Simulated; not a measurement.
# AuGd2B4Al6, PBE: a self-consistent calculation at fixed positions

Program: an electronic-structure code (development build), plane waves with its own PAW datasets. The cell is a known structure type with other elements put in, then strained and with its atoms displaced. It was generated, and needn't be a real material.

## Input

Lengths are in Å, energies in eV and positions fractional. Keys for the starting density, mixing and convergence are left out.

```yaml
crystal:
  lattice:
    - [4.012231, -0.056031, -0.092574]
    - [-2.05464, 3.505336, 0.025819]
    - [-2.39624, 1.091654, 15.090153]
  atoms:
    - { symbol: Au, position: [0.971871, 0.992924, 0.999027] }
    - { symbol: Gd, position: [0.365407, 0.526744, 0.297522] }
    - { symbol: Gd, position: [0.518897, 0.3992, 0.706801] }
    - { symbol: B, position: [0.157038, 0.878591, 0.409685] }
    - { symbol: B, position: [0.849685, 0.170546, 0.588562] }
    - { symbol: B, position: [0.721276, 0.292396, 0.182985] }
    - { symbol: B, position: [0.2793, 0.756481, 0.800408] }
    - { symbol: Al, position: [0.807007, 0.168772, 0.444685] }
    - { symbol: Al, position: [0.152597, 0.783542, 0.551374] }
    - { symbol: Al, position: [0.6733, 0.290791, 0.043869] }
    - { symbol: Al, position: [0.319054, 0.71009, 0.952613] }
    - { symbol: Al, position: [0.044869, 0.899518, 0.15731] }
    - { symbol: Al, position: [0.965315, 0.039862, 0.84633] }
kpoints:
  mp_grid: { grid: [5, 5, 2], shift: [0.5, 0.0, 0.0] }
magnetization:
  spin_polarized: false
scf:
  occupations: { method: fermi_dirac }
  lower_state_search: "off"
hamiltonian:
  pseudopotentials: { kind: paw }
  xc: pbe
basis:
  ecutwfc: 420
```

## Result

- Free energy: -35647.5993 eV per cell, -2742.1230 eV per atom (its zero depends on the PAW datasets)
- Energy extrapolated to zero smearing: -35646.7594 eV per cell
- Valence electrons: 85
- k-points at the start of the run: 26
- Spin: not polarised

Electrons near each atom are the smooth valence density's integral over a sphere (radii in Å: Au 1.40, Gd 1.40, B 1.15, Al 1.40). The spheres may overlap, only waves up to 11 Å⁻¹ are summed, and the values aren't ionic charges.

| Atom | Electrons |
|---|---|
| Au 1 | 18.72 |
| Gd 2 | 15.84 |
| Gd 3 | 15.85 |
| B 4 | 2.66 |
| B 5 | 2.64 |
| B 6 | 2.74 |
| B 7 | 2.65 |
| Al 8 | 2.26 |
| Al 9 | 2.27 |
| Al 10 | 2.90 |
| Al 11 | 2.85 |
| Al 12 | 2.42 |
| Al 13 | 2.42 |

Long-wave Fourier components of the smooth valence density, as its integral over the cell times exp(-iG·r), in electrons:

| h k l | d, Å | Re | Im |
|---|---|---|---|
| 0 0 1 | 15.037 | 9.12 | 0.29 |
| 0 0 2 | 7.519 | -5.71 | 0.76 |
| 0 0 3 | 5.012 | 31.0 | -1.14 |
| 0 0 4 | 3.759 | 22.0 | -0.05 |
| 1 -1 -1 | 3.514 | -4.66 | -1.57 |
| 0 1 0 | 3.469 | -4.57 | -4.37 |
| 1 -1 0 | 3.455 | 22.1 | 2.69 |
| 0 1 1 | 3.429 | 23.2 | 4.38 |
| 1 0 -1 | 3.415 | 23.1 | 8.25 |
| 1 0 0 | 3.408 | -3.56 | -5.07 |
| 1 -1 -2 | 3.390 | 9.74 | 0.74 |
| 0 1 -1 | 3.334 | 10.2 | -0.25 |
| 1 0 -2 | 3.258 | 19.1 | 6.67 |
| 1 0 1 | 3.239 | 7.91 | 0.94 |

This state isn't known to be the ground state.
